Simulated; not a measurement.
# Tb4Se3N2, PBE: a self-consistent calculation at fixed positions

Program: an electronic-structure code (development build), plane waves with its own PAW datasets. The cell is strained, with displaced atoms. It was generated, and needn't be a real material.

## Input

Lengths are in Å, energies in eV and positions fractional. Keys for the starting density, mixing and convergence are left out.

```yaml
crystal:
  lattice:
    - [-0.086394, 3.974877, -0.127572]
    - [6.673329, -2.133536, 0.198668]
    - [-0.169783, 2.241659, -7.817266]
  atoms:
    - { symbol: Tb, position: [0.138606, 0.865256, 0.632635] }
    - { symbol: Tb, position: [0.890785, 0.126816, 0.356866] }
    - { symbol: Se, position: [0.964643, 0.9941, 0.997389] }
    - { symbol: "N", position: [0.297739, 0.938256, 0.368476] }
    - { symbol: "N", position: [0.730928, 0.067473, 0.63495] }
    - { symbol: Se, position: [0.418266, 0.570164, 0.76552] }
    - { symbol: Se, position: [0.621348, 0.455016, 0.234963] }
    - { symbol: Tb, position: [0.32686, 0.737901, 0.146064] }
    - { symbol: Tb, position: [0.711379, 0.270433, 0.858481] }
kpoints:
  mp_grid: { grid: [5, 3, 3], shift: [0.5, 0.0, 0.5] }
magnetization:
  spin_polarized: false
scf:
  occupations: { method: fermi_dirac }
  lower_state_search: "off"
hamiltonian:
  pseudopotentials: { kind: paw }
  xc: pbe
basis:
  ecutwfc: 420
```

## Result

- Free energy: -56944.2539 eV per cell, -6327.1393 eV per atom (its zero depends on the PAW datasets)
- Energy extrapolated to zero smearing: -56942.7623 eV per cell
- Valence electrons: 134
- k-points at the start of the run: 23
- Spin: not polarised

Electrons near each atom are the smooth valence density's integral over a sphere (radii in Å: Tb 1.40, Se 1.40, N 1.02). The spheres may overlap, only waves up to 11 Å⁻¹ are summed, and the values aren't ionic charges.

| Atom | Electrons |
|---|---|
| Tb 1 | 17.01 |
| Tb 2 | 16.99 |
| Se 3 | 15.22 |
| N 4 | 4.90 |
| N 5 | 4.82 |
| Se 6 | 15.08 |
| Se 7 | 15.07 |
| Tb 8 | 17.04 |
| Tb 9 | 16.94 |

Long-wave Fourier components of the smooth valence density, as its integral over the cell times exp(-iG·r), in electrons:

| h k l | d, Å | Re | Im |
|---|---|---|---|
| 0 0 1 | 7.738 | 10.5 | -0.73 |
| 0 1 0 | 6.623 | 15.4 | 3.23 |
| 0 1 -1 | 5.120 | -9.70 | 0.08 |
| 0 1 1 | 4.948 | -9.91 | -0.84 |
| 0 0 2 | 3.869 | -23.9 | 0.36 |
| 1 -1 1 | 3.795 | 6.45 | 2.41 |
| 1 0 1 | 3.693 | -3.39 | 5.11 |
| 1 -1 0 | 3.670 | -3.75 | 4.33 |
| 1 0 0 | 3.609 | 0.08 | 4.67 |
| 0 1 -2 | 3.392 | -7.67 | -0.92 |
| 0 2 0 | 3.311 | 7.91 | -0.89 |
| 0 1 2 | 3.291 | 67.2 | -0.63 |
| 1 -1 2 | 3.194 | -6.37 | 1.91 |
| 1 0 2 | 3.112 | -0.83 | 2.91 |

This state isn't known to be the ground state.
